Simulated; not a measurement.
# Ba2O6Ti2, r2SCAN +U: a self-consistent calculation at fixed positions

Program: an electronic-structure code (development build), plane waves with its own PAW datasets. The cell matches entry 4124842 of the Crystallography Open Database, at 1.045 times its volume per atom.

## Input

Lengths are in Å, energies in eV and positions fractional. Keys for the starting density, mixing and convergence are left out.

```yaml
crystal:
  lattice:
    - [4.09286148, 4.09286148, 0.0]
    - [0.0, 4.09286148, 4.09286148]
    - [4.09286148, 0.0, 4.09286148]
  atoms:
    - { symbol: Ba, position: [0.0, 0.0, 0.0] }
    - { symbol: Ba, position: [0.5, 0.5, 0.5] }
    - { symbol: O, position: [0.0, 0.5, 0.5] }
    - { symbol: O, position: [0.5, 0.0, 0.0] }
    - { symbol: O, position: [0.0, 0.5, 0.0] }
    - { symbol: O, position: [0.5, 0.0, 0.5] }
    - { symbol: O, position: [0.0, 0.0, 0.5] }
    - { symbol: O, position: [0.5, 0.5, 0.0] }
    - { symbol: Ti, position: [0.25, 0.25, 0.25] }
    - { symbol: Ti, position: [0.75, 0.75, 0.75] }
kpoints:
  mp_grid: { grid: [4, 4, 4], shift: [0.0, 0.0, 0.0] }
magnetization:
  spin_polarized: true
scf:
  occupations: { method: fermi_dirac }
hamiltonian:
  pseudopotentials: { kind: paw }
  xc: r2scan
  hubbard:
    projectors: all-electron-ortho-atomic
    sites: [{ species: Ti, l: d, u_eff: 4.11 }]
basis:
  ecutwfc: 500
```

## Result

- Free energy: -20360.3972 eV per cell, -2036.0397 eV per atom (its zero depends on the PAW datasets)
- Energy extrapolated to zero smearing: -20360.3972 eV per cell
- Valence electrons: 80
- k-points at the start of the run: 8
- Spin: collinear, with every site's spin moment under 0.01 μB

Electrons near each atom are the smooth valence density's integral over a sphere (radii in Å: Ba 1.40, O 0.95, Ti 1.40). The spheres may overlap, only waves up to 11 Å⁻¹ are summed, and the values aren't ionic charges.

| Atom | Electrons |
|---|---|
| Ba 1 | 7.39 |
| Ba 2 | 7.39 |
| O 3 | 5.72 |
| O 4 | 5.72 |
| O 5 | 5.72 |
| O 6 | 5.72 |
| O 7 | 5.72 |
| O 8 | 5.72 |
| Ti 9 | 11.19 |
| Ti 10 | 11.19 |

Long-wave Fourier components of the smooth valence density, as its integral over the cell times exp(-iG·r), in electrons:

| h k l | d, Å | Re | Im |
|---|---|---|---|
| 0 1 1 | 4.093 | -16.9 | 0.00 |
| 1 0 1 | 4.093 | -16.9 | 0.00 |
| 1 1 0 | 4.093 | -16.9 | 0.00 |
| 1 2 1 | 2.894 | 11.1 | 0.00 |
| 2 1 1 | 2.894 | 11.1 | 0.00 |
| 0 1 -1 | 2.894 | 11.1 | 0.00 |
| 1 0 -1 | 2.894 | 11.1 | 0.00 |
| 1 1 2 | 2.894 | 11.1 | 0.00 |
| 1 -1 0 | 2.894 | 11.1 | 0.00 |
| 0 0 2 | 2.363 | 14.9 | 0.00 |
| 0 2 0 | 2.363 | 14.9 | 0.00 |
| 2 0 0 | 2.363 | 14.9 | 0.00 |
| 2 2 2 | 2.363 | 14.9 | 0.00 |
| 0 2 2 | 2.046 | 30.7 | 0.00 |

This state isn't known to be the ground state.
